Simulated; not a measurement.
# ReNiP6Sr2, PBE: a self-consistent calculation at fixed positions

Program: an electronic-structure code (development build), plane waves with its own PAW datasets. The cell is a known structure type with other elements put in, at an estimated volume. It was generated, and needn't be a real material.

## Input

Lengths are in Å, energies in eV and positions fractional. Keys for the starting density, mixing and convergence are left out.

```yaml
crystal:
  lattice:
    - [0.0, 6.209936, 0.0]
    - [6.209936, 0.0, 0.0]
    - [3.104968, 3.104968, -4.433533]
  atoms:
    - { symbol: Re, position: [0.5, 0.5, 0.0] }
    - { symbol: Ni, position: [0.0, 0.0, 0.0] }
    - { symbol: P, position: [0.2277, 0.2861, 0.0] }
    - { symbol: P, position: [0.2861, 0.7723, 0.0] }
    - { symbol: P, position: [0.7723, 0.7139, 0.0] }
    - { symbol: P, position: [0.7139, 0.2277, 0.0] }
    - { symbol: P, position: [0.2571, 0.2571, 0.4858] }
    - { symbol: P, position: [0.7429, 0.7429, 0.5142] }
    - { symbol: Sr, position: [0.75, 0.25, 0.5] }
    - { symbol: Sr, position: [0.25, 0.75, 0.5] }
kpoints:
  mp_grid: { grid: [4, 4, 4], shift: [0.0, 0.0, 0.5] }
magnetization:
  spin_polarized: false
scf:
  occupations: { method: fermi_dirac }
  lower_state_search: "off"
hamiltonian:
  pseudopotentials: { kind: paw }
  xc: pbe
basis:
  ecutwfc: 420
```

## Result

- Free energy: -28327.8288 eV per cell, -2832.7829 eV per atom (its zero depends on the PAW datasets)
- Energy extrapolated to zero smearing: -28327.7128 eV per cell
- Valence electrons: 83
- k-points at the start of the run: 12
- Spin: not polarised

Electrons near each atom are the smooth valence density's integral over a sphere (radii in Å: Re 1.40, Ni 1.38, P 1.39, Sr 1.40). The spheres may overlap, only waves up to 11 Å⁻¹ are summed, and the values aren't ionic charges.

| Atom | Electrons |
|---|---|
| Re 1 | 15.13 |
| Ni 2 | 18.25 |
| P 3 | 4.91 |
| P 4 | 4.91 |
| P 5 | 4.91 |
| P 6 | 4.91 |
| P 7 | 4.88 |
| P 8 | 4.88 |
| Sr 9 | 8.17 |
| Sr 10 | 8.17 |

Long-wave Fourier components of the smooth valence density, as its integral over the cell times exp(-iG·r), in electrons:

| h k l | d, Å | Re | Im |
|---|---|---|---|
| 0 1 0 | 5.087 | 3.26 | 0.00 |
| 0 1 1 | 5.087 | 3.26 | 0.00 |
| 1 0 0 | 5.087 | 3.26 | 0.00 |
| 1 0 1 | 5.087 | 3.26 | 0.00 |
| 0 0 1 | 4.434 | 19.8 | 0.00 |
| 1 1 1 | 4.391 | 19.3 | 0.00 |
| 1 -1 0 | 4.391 | 19.3 | 0.00 |
| 1 1 0 | 3.120 | 28.0 | 0.00 |
| 1 1 2 | 3.120 | 28.0 | 0.00 |
| 1 -1 1 | 3.120 | 28.0 | 0.00 |
| 1 -1 -1 | 3.120 | 28.0 | 0.00 |
| 0 2 1 | 3.105 | 28.7 | 0.00 |
| 2 0 1 | 3.105 | 28.7 | 0.00 |
| 0 1 2 | 2.669 | 5.69 | 0.00 |

This state isn't known to be the ground state.
